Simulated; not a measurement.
# DyAs, PBE: a self-consistent calculation at fixed positions

Program: an electronic-structure code (development build), plane waves with its own PAW datasets. The cell is a known structure type with other elements put in, at an estimated volume. It was generated, and needn't be a real material.

## Input

Lengths are in Å, energies in eV and positions fractional. Keys for the starting density, mixing and convergence are left out.

```yaml
crystal:
  lattice:
    - [3.599658, 0.0, 0.0]
    - [0.0, 3.599658, 0.0]
    - [0.0, 0.0, 3.599658]
  atoms:
    - { symbol: Dy, position: [0.5, 0.5, 0.5] }
    - { symbol: As, position: [0.0, 0.0, 0.0] }
kpoints:
  mp_grid: { grid: [5, 5, 5], shift: [0.0, 0.0, 0.0] }
magnetization:
  spin_polarized: false
scf:
  occupations: { method: methfessel_paxton, width: 0.1728 }
  lower_state_search: "off"
hamiltonian:
  pseudopotentials: { kind: paw }
  xc: pbe
basis:
  ecutwfc: 420
```

## Result

- Free energy: -15459.7490 eV per cell, -7729.8745 eV per atom (its zero depends on the PAW datasets)
- Energy extrapolated to zero smearing: -15459.7111 eV per cell
- Valence electrons: 35
- k-points at the start of the run: 10
- Spin: not polarised

Electrons near each atom are the smooth valence density's integral over a sphere (radii in Å: Dy 1.40, As 1.40). The spheres may overlap, only waves up to 11 Å⁻¹ are summed, and the values aren't ionic charges.

| Atom | Electrons |
|---|---|
| Dy 1 | 17.90 |
| As 2 | 14.08 |

Long-wave Fourier components of the smooth valence density, as its integral over the cell times exp(-iG·r), in electrons:

| h k l | d, Å | Re | Im |
|---|---|---|---|
| 0 0 1 | 3.600 | -2.93 | 0.00 |
| 0 1 0 | 3.600 | -2.93 | 0.00 |
| 1 0 0 | 3.600 | -2.93 | 0.00 |
| 0 1 1 | 2.545 | 20.1 | 0.00 |
| 0 1 -1 | 2.545 | 20.1 | 0.00 |
| 1 0 1 | 2.545 | 20.1 | 0.00 |
| 1 0 -1 | 2.545 | 20.1 | 0.00 |
| 1 1 0 | 2.545 | 20.1 | 0.00 |
| 1 -1 0 | 2.545 | 20.1 | 0.00 |
| 1 1 1 | 2.078 | -1.84 | 0.00 |
| 1 1 -1 | 2.078 | -1.84 | 0.00 |
| 1 -1 1 | 2.078 | -1.84 | 0.00 |
| 1 -1 -1 | 2.078 | -1.84 | 0.00 |
| 0 0 2 | 1.800 | 13.8 | 0.00 |

This state isn't known to be the ground state.
